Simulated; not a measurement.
# In6HoEr, PBE: a self-consistent calculation at fixed positions

Program: an electronic-structure code (development build), plane waves with its own PAW datasets. The cell is a crystal's, with a point defect. It was generated, and needn't be a real material.

## Input

Lengths are in Å, energies in eV and positions fractional. Keys for the starting density, mixing and convergence are left out.

```yaml
crystal:
  lattice:
    - [4.54727, -0.023789, -4.570817]
    - [-0.020069, 4.569878, 0.00372]
    - [4.549136, -0.016349, 4.572684]
  atoms:
    - { symbol: In, position: [0.254069, 0.50313, 0.77524] }
    - { symbol: In, position: [0.716618, 0.472013, 0.257494] }
    - { symbol: In, position: [0.97463, 0.982559, 0.531568] }
    - { symbol: In, position: [0.509952, 0.046964, 0.958231] }
    - { symbol: In, position: [0.214126, 0.50025, 0.211288] }
    - { symbol: In, position: [0.737552, 0.486993, 0.752953] }
    - { symbol: Ho, position: [0.005609, 0.034868, 0.003111] }
    - { symbol: Er, position: [0.487078, 0.038147, 0.538236] }
kpoints:
  mp_grid: { grid: [3, 4, 3], shift: [0.5, 0.0, 0.5] }
magnetization:
  spin_polarized: false
scf:
  occupations: { method: fermi_dirac }
  lower_state_search: "off"
hamiltonian:
  pseudopotentials: { kind: paw }
  xc: pbe
basis:
  ecutwfc: 420
```

## Result

- Free energy: -56991.7514 eV per cell, -7123.9689 eV per atom (its zero depends on the PAW datasets)
- Energy extrapolated to zero smearing: -56991.1375 eV per cell
- Valence electrons: 121
- k-points at the start of the run: 19
- Spin: not polarised

Electrons near each atom are the smooth valence density's integral over a sphere (radii in Å: In 1.40, Ho 1.40, Er 1.40). The spheres may overlap, only waves up to 11 Å⁻¹ are summed, and the values aren't ionic charges.

| Atom | Electrons |
|---|---|
| In 1 | 11.60 |
| In 2 | 11.48 |
| In 3 | 11.49 |
| In 4 | 11.64 |
| In 5 | 11.53 |
| In 6 | 11.59 |
| Ho 7 | 19.07 |
| Er 8 | 20.14 |

Long-wave Fourier components of the smooth valence density, as its integral over the cell times exp(-iG·r), in electrons:

| h k l | d, Å | Re | Im |
|---|---|---|---|
| 0 0 1 | 6.450 | 3.58 | 9.72 |
| 1 0 0 | 6.447 | -2.06 | 0.23 |
| 1 0 -1 | 4.572 | 15.5 | 2.03 |
| 0 1 0 | 4.570 | 13.7 | -12.2 |
| 1 0 1 | 4.548 | 15.6 | -10.7 |
| 1 -1 0 | 3.741 | -1.88 | -4.19 |
| 0 1 -1 | 3.738 | -4.55 | -10.2 |
| 0 1 1 | 3.720 | -3.81 | 4.31 |
| 1 1 0 | 3.715 | 2.15 | 4.73 |
| 1 -1 1 | 3.238 | 13.4 | 5.82 |
| 1 -1 -1 | 3.235 | 10.8 | 11.2 |
| 1 1 -1 | 3.229 | 14.5 | 1.95 |
| 0 0 2 | 3.225 | 11.2 | -6.89 |
| 2 0 0 | 3.224 | 14.2 | -4.71 |

This state isn't known to be the ground state.
